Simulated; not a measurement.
# P3GaLa, r2SCAN: a self-consistent calculation at fixed positions

Program: an electronic-structure code (development build), plane waves with its own PAW datasets. The cell is a known structure type with other elements put in, then strained and with its atoms displaced. It was generated, and needn't be a real material.

## Input

Lengths are in Å, energies in eV and positions fractional. Keys for the starting density, mixing and convergence are left out.

```yaml
crystal:
  lattice:
    - [4.356666, -0.10559, 0.025414]
    - [-0.10559, 4.449166, 0.057743]
    - [0.025414, 0.057743, 4.387423]
  atoms:
    - { symbol: P, position: [0.518912, 0.061269, 0.022607] }
    - { symbol: P, position: [0.965301, 0.529584, 0.004509] }
    - { symbol: P, position: [0.001726, 0.987423, 0.520216] }
    - { symbol: Ga, position: [0.004757, 0.998065, 0.986417] }
    - { symbol: La, position: [0.529257, 0.481073, 0.481033] }
kpoints:
  mp_grid: { grid: [4, 4, 4], shift: [0.0, 0.5, 0.5] }
magnetization:
  spin_polarized: false
scf:
  occupations: { method: fermi_dirac }
  lower_state_search: "off"
hamiltonian:
  pseudopotentials: { kind: paw }
  xc: r2scan
basis:
  ecutwfc: 500
```

## Result

- Free energy: -12331.2553 eV per cell, -2466.2511 eV per atom (its zero depends on the PAW datasets)
- Energy extrapolated to zero smearing: -12331.2224 eV per cell
- Valence electrons: 39
- k-points at the start of the run: 32
- Spin: not polarised

Electrons near each atom are the smooth valence density's integral over a sphere (radii in Å: P 1.39, Ga 1.40, La 1.40). The spheres may overlap, only waves up to 11 Å⁻¹ are summed, and the values aren't ionic charges.

| Atom | Electrons |
|---|---|
| P 1 | 4.86 |
| P 2 | 4.90 |
| P 3 | 4.91 |
| Ga 4 | 13.42 |
| La 5 | 8.33 |

Long-wave Fourier components of the smooth valence density, as its integral over the cell times exp(-iG·r), in electrons:

| h k l | d, Å | Re | Im |
|---|---|---|---|
| 0 1 0 | 4.444 | 7.15 | -1.03 |
| 0 0 1 | 4.386 | 7.28 | -0.01 |
| 1 0 0 | 4.353 | 7.36 | 1.92 |
| 1 -1 0 | 3.187 | 11.8 | -3.33 |
| 0 1 1 | 3.164 | 11.2 | 1.53 |
| 1 0 1 | 3.109 | 11.5 | 1.40 |
| 0 1 -1 | 3.081 | 11.4 | -1.23 |
| 1 0 -1 | 3.070 | 11.1 | -2.16 |
| 1 1 0 | 3.037 | 11.5 | 0.58 |
| 1 -1 -1 | 2.591 | 2.10 | -0.93 |
| 1 -1 1 | 2.566 | 1.91 | 0.58 |
| 1 1 1 | 2.529 | 2.23 | 1.20 |
| 1 1 -1 | 2.466 | 2.40 | -0.24 |
| 0 2 0 | 2.222 | 11.2 | 0.06 |

This state isn't known to be the ground state.
